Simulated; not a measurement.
# Ru2K2O8, PBE: a self-consistent calculation at fixed positions

Program: an electronic-structure code (development build), plane waves with its own PAW datasets. The cell is a slab in vacuum. It was generated, and needn't be a real material.

## Input

Lengths are in Å, energies in eV and positions fractional. Keys for the starting density, mixing and convergence are left out.

```yaml
crystal:
  lattice:
    - [7.608862, 0.0, 0.0]
    - [0.098867, 8.063023, 0.0]
    - [0.0, 0.0, 19.74586483]
  atoms:
    - { symbol: Ru, position: [0.188669, 0.727893, 0.52258551] }
    - { symbol: Ru, position: [0.697254, 0.464515, 0.5143948] }
    - { symbol: K, position: [0.179422, 0.215796, 0.52076344] }
    - { symbol: K, position: [0.688338, 0.973631, 0.51910782] }
    - { symbol: O, position: [0.871166, 0.121747, 0.43803176] }
    - { symbol: O, position: [0.642394, 0.633349, 0.56953012] }
    - { symbol: O, position: [0.982902, 0.771804, 0.47561347] }
    - { symbol: O, position: [0.526127, 0.272449, 0.51894201] }
    - { symbol: O, position: [0.667218, 0.507066, 0.43046988] }
    - { symbol: O, position: [0.243462, 0.513473, 0.47478757] }
    - { symbol: O, position: [0.917544, 0.401262, 0.56004031] }
    - { symbol: O, position: [0.339891, 0.880963, 0.51262885] }
kpoints:
  mp_grid: { grid: [3, 3, 1], shift: [0.5, 0.5, 0.0] }
magnetization:
  spin_polarized: false
scf:
  occupations: { method: fermi_dirac }
  lower_state_search: "off"
hamiltonian:
  pseudopotentials: { kind: paw }
  xc: pbe
efield:
  axis: 3
  dipole_correction: true
  amplitude: 0.133
basis:
  ecutwfc: 420
```

## Result

- Free energy: -19356.8720 eV per cell, -1613.0727 eV per atom (its zero depends on the PAW datasets)
- Energy extrapolated to zero smearing: -19356.5805 eV per cell
- Valence electrons: 98
- k-points at the start of the run: 5
- Spin: not polarised

Electrons near each atom are the smooth valence density's integral over a sphere (radii in Å: Ru 1.40, K 1.40, O 0.95). The spheres may overlap, only waves up to 11 Å⁻¹ are summed, and the values aren't ionic charges.

| Atom | Electrons |
|---|---|
| Ru 1 | 15.64 |
| Ru 2 | 15.89 |
| K 3 | 7.83 |
| K 4 | 7.85 |
| O 5 | 5.24 |
| O 6 | 5.53 |
| O 7 | 5.45 |
| O 8 | 5.40 |
| O 9 | 5.57 |
| O 10 | 5.37 |
| O 11 | 5.43 |
| O 12 | 5.64 |

Long-wave Fourier components of the smooth valence density, as its integral over the cell times exp(-iG·r), in electrons:

| h k l | d, Å | Re | Im |
|---|---|---|---|
| 0 0 1 | 19.746 | -94.3 | 4.89 |
| 0 0 2 | 9.873 | 83.9 | -9.36 |
| 0 1 0 | 8.063 | -18.5 | 6.19 |
| 1 0 0 | 7.608 | 0.96 | 7.99 |
| 0 1 1 | 7.465 | 15.7 | -8.13 |
| 0 1 -1 | 7.465 | 18.9 | -4.10 |
| 1 0 1 | 7.099 | 0.06 | -8.12 |
| 1 0 -1 | 7.099 | -1.70 | -5.17 |
| 0 0 3 | 6.582 | -68.8 | 13.1 |
| 0 1 2 | 6.245 | -11.3 | 9.46 |
| 0 1 -2 | 6.245 | -16.7 | 2.34 |
| 1 0 2 | 6.027 | -1.15 | 5.80 |
| 1 0 -2 | 6.027 | 1.97 | 0.16 |
| 1 1 0 | 5.568 | 17.0 | -6.97 |

This state isn't known to be the ground state.
